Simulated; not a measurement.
# Se8Cu8K8, a composed functional: a self-consistent calculation at fixed positions

Program: an electronic-structure code (development build), plane waves with its own PAW datasets. The cell is a crystal's, with a point defect. It was generated, and needn't be a real material. It carries a charge of +2 e.

## Input

Lengths are in Å, energies in eV and positions fractional. Keys for the starting density, mixing and convergence are left out.

```yaml
crystal:
  lattice:
    - [6.278054, 3.650654, 0.039643]
    - [-4.160912, 7.258947, 0.017469]
    - [0.035271, 0.043383, 9.642487]
  atoms:
    - { symbol: Se, position: [0.170295, 0.249339, 0.253715] }
    - { symbol: Se, position: [0.163578, 0.752109, 0.250303] }
    - { symbol: Se, position: [0.672345, 0.995797, 0.251173] }
    - { symbol: Se, position: [0.671638, 0.494302, 0.249014] }
    - { symbol: Cu, position: [0.327721, 0.996966, 0.750289], spin: 1.0 }
    - { symbol: Se, position: [0.336442, 0.499691, 0.755375] }
    - { symbol: Se, position: [0.827487, 0.252204, 0.747728] }
    - { symbol: Se, position: [0.836417, 0.75166, 0.750249] }
    - { symbol: K, position: [0.004869, 0.996738, 0.999884] }
    - { symbol: K, position: [0.998852, 0.500672, 0.999699] }
    - { symbol: K, position: [0.500127, 0.25, 0.998602] }
    - { symbol: K, position: [0.495135, 0.753059, 0.000717] }
    - { symbol: K, position: [0.001581, 0.995239, 0.499691] }
    - { symbol: K, position: [0.003387, 0.49564, 0.500255] }
    - { symbol: K, position: [0.506283, 0.254478, 0.497068] }
    - { symbol: K, position: [0.507459, 0.751365, 0.498788] }
    - { symbol: Cu, position: [0.175127, 0.245942, 0.742208], spin: 1.0 }
    - { symbol: Cu, position: [0.160584, 0.750052, 0.748262], spin: 1.0 }
    - { symbol: Cu, position: [0.666995, 0.999236, 0.750691], spin: 1.0 }
    - { symbol: Cu, position: [0.669396, 0.504072, 0.749664], spin: 1.0 }
    - { symbol: Se, position: [0.330759, 0.99932, 0.248767] }
    - { symbol: Cu, position: [0.331731, 0.49683, 0.249086], spin: 1.0 }
    - { symbol: Cu, position: [0.831194, 0.251416, 0.252208], spin: 1.0 }
    - { symbol: Cu, position: [0.829496, 0.759677, 0.245223], spin: 1.0 }
kpoints:
  mp_grid: { grid: [3, 2, 2], shift: [0.5, 0.5, 0.5] }
magnetization:
  spin_polarized: true
scf:
  occupations: { method: fermi_dirac }
hamiltonian:
  pseudopotentials: { kind: paw }
  xc: { exchange: { slater: 0.86, rpw86: 0.14 }, correlation: vwn5 }
total_charge: 2
basis:
  ecutwfc: 420
```

## Result

- Free energy: -107926.0533 eV per cell, -4496.9189 eV per atom (its zero depends on the PAW datasets)
- Energy extrapolated to zero smearing: -107926.0466 eV per cell
- Valence electrons: 350
- k-points at the start of the run: 6
- Spin: collinear, with every site's spin moment under 0.01 μB

Electrons near each atom are the smooth valence density's integral over a sphere (radii in Å: Se 1.40, Cu 1.40, K 1.40). The spheres may overlap, only waves up to 11 Å⁻¹ are summed, and the values aren't ionic charges.

| Atom | Electrons |
|---|---|
| Se 1 | 15.12 |
| Se 2 | 15.11 |
| Se 3 | 15.15 |
| Se 4 | 15.08 |
| Cu 5 | 18.39 |
| Se 6 | 15.05 |
| Se 7 | 15.05 |
| Se 8 | 15.09 |
| K 9 | 7.77 |
| K 10 | 7.76 |
| K 11 | 7.76 |
| K 12 | 7.76 |
| K 13 | 7.77 |
| K 14 | 7.77 |
| K 15 | 7.78 |
| K 16 | 7.75 |
| Cu 17 | 18.41 |
| Cu 18 | 18.47 |
| Cu 19 | 18.44 |
| Cu 20 | 18.54 |
| Se 21 | 15.10 |
| Cu 22 | 18.47 |
| Cu 23 | 18.53 |
| Cu 24 | 18.56 |

Long-wave Fourier components of the smooth valence density, as the integral over the cell of the density times exp(-iG·r), in electrons:

| h k l | d, Å | Re | Im |
|---|---|---|---|
| 0 0 1 | 9.642 | -0.59 | 6.17 |
| 0 1 0 | 8.367 | 1.49 | 0.61 |
| 1 0 0 | 7.262 | 0.78 | 0.81 |
| 0 1 1 | 6.332 | -1.54 | 7.96 |
| 0 1 -1 | 6.306 | 1.07 | -3.66 |
| 1 0 1 | 5.831 | 5.29 | -3.66 |
| 1 0 -1 | 5.771 | -7.33 | 3.51 |
| 1 1 0 | 5.501 | 0.57 | 1.88 |
| 1 -1 0 | 5.468 | 2.33 | -2.98 |
| 0 0 2 | 4.821 | -189 | -1.10 |
| 1 1 1 | 4.801 | 6.60 | -2.40 |
| 1 -1 1 | 4.767 | 8.31 | -4.31 |
| 1 1 -1 | 4.756 | -6.09 | 4.51 |
| 1 -1 -1 | 4.745 | -8.89 | 2.27 |

This state isn't known to be the ground state.
